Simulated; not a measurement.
# Pr3Tl, r2SCAN: a self-consistent calculation at fixed positions

Program: an electronic-structure code (development build), plane waves with its own PAW datasets. The cell is strained, with displaced atoms. It was generated, and needn't be a real material.

## Input

Lengths are in Å, energies in eV and positions fractional. Keys for the starting density, mixing and convergence are left out.

```yaml
crystal:
  lattice:
    - [4.864837, 0.003276, -0.012406]
    - [0.003276, 4.839447, 0.00277]
    - [-0.012406, 0.00277, 4.837292]
  atoms:
    - { symbol: Pr, position: [0.965908, 0.50468, 0.499013], spin: 2.0 }
    - { symbol: Pr, position: [0.486519, 0.971701, 0.496741], spin: 2.0 }
    - { symbol: Pr, position: [0.508161, 0.430512, 0.937012], spin: 2.0 }
    - { symbol: Tl, position: [0.022978, 0.953084, 0.959191], spin: 0.0 }
kpoints:
  mp_grid: { grid: [4, 4, 4], shift: [0.0, 0.0, 0.0] }
magnetization:
  spin_polarized: true
scf:
  occupations: { method: fermi_dirac }
hamiltonian:
  pseudopotentials: { kind: paw }
  xc: r2scan
basis:
  ecutwfc: 500
```

## Result

- Free energy: -32305.7644 eV per cell, -8076.4411 eV per atom (its zero depends on the PAW datasets)
- Energy extrapolated to zero smearing: -32305.6165 eV per cell
- Valence electrons: 52
- k-points at the start of the run: 36
- Spin: collinear
- Total spin moment of the cell: about 8.3 μB

Electrons near each atom are the smooth valence density's integral over a sphere (radii in Å: Pr 1.40, Tl 1.40). The spheres may overlap, only waves up to 11 Å⁻¹ are summed, and the values aren't ionic charges. The spin moments are the program's own, from other spheres that don't overlap.

| Atom | Electrons | Spin moment, μB |
|---|---|---|
| Pr 1 | 10.61 | 2.47 |
| Pr 2 | 10.61 | 2.47 |
| Pr 3 | 10.62 | 2.48 |
| Tl 4 | 11.51 | -0.09 |

Long-wave Fourier components of the smooth valence density, as its integral over the cell times exp(-iG·r), in electrons:

| h k l | d, Å | Re | Im |
|---|---|---|---|
| 1 0 0 | 4.865 | 0.68 | 0.17 |
| 0 1 0 | 4.839 | 1.24 | 0.96 |
| 0 0 1 | 4.837 | -0.07 | 5.85 |
| 1 0 -1 | 3.439 | 1.51 | -1.17 |
| 1 1 0 | 3.433 | 1.11 | 0.75 |
| 1 -1 0 | 3.429 | 0.04 | -7.49 |
| 0 1 1 | 3.423 | 2.48 | -2.22 |
| 1 0 1 | 3.421 | 1.81 | -2.12 |
| 0 1 -1 | 3.419 | 1.43 | -1.21 |
| 1 1 -1 | 2.803 | 21.3 | 1.38 |
| 1 -1 -1 | 2.803 | 18.0 | -7.35 |
| 1 1 1 | 2.796 | 19.2 | 8.44 |
| 1 -1 1 | 2.791 | 21.2 | -0.74 |
| 2 0 0 | 2.432 | 16.6 | 0.41 |

A later search on this cell and these settings reached a state 2.0 meV per atom lower, so the state above isn't the ground state. An open f shell has many self-consistent states, and a run often ends in a higher one.
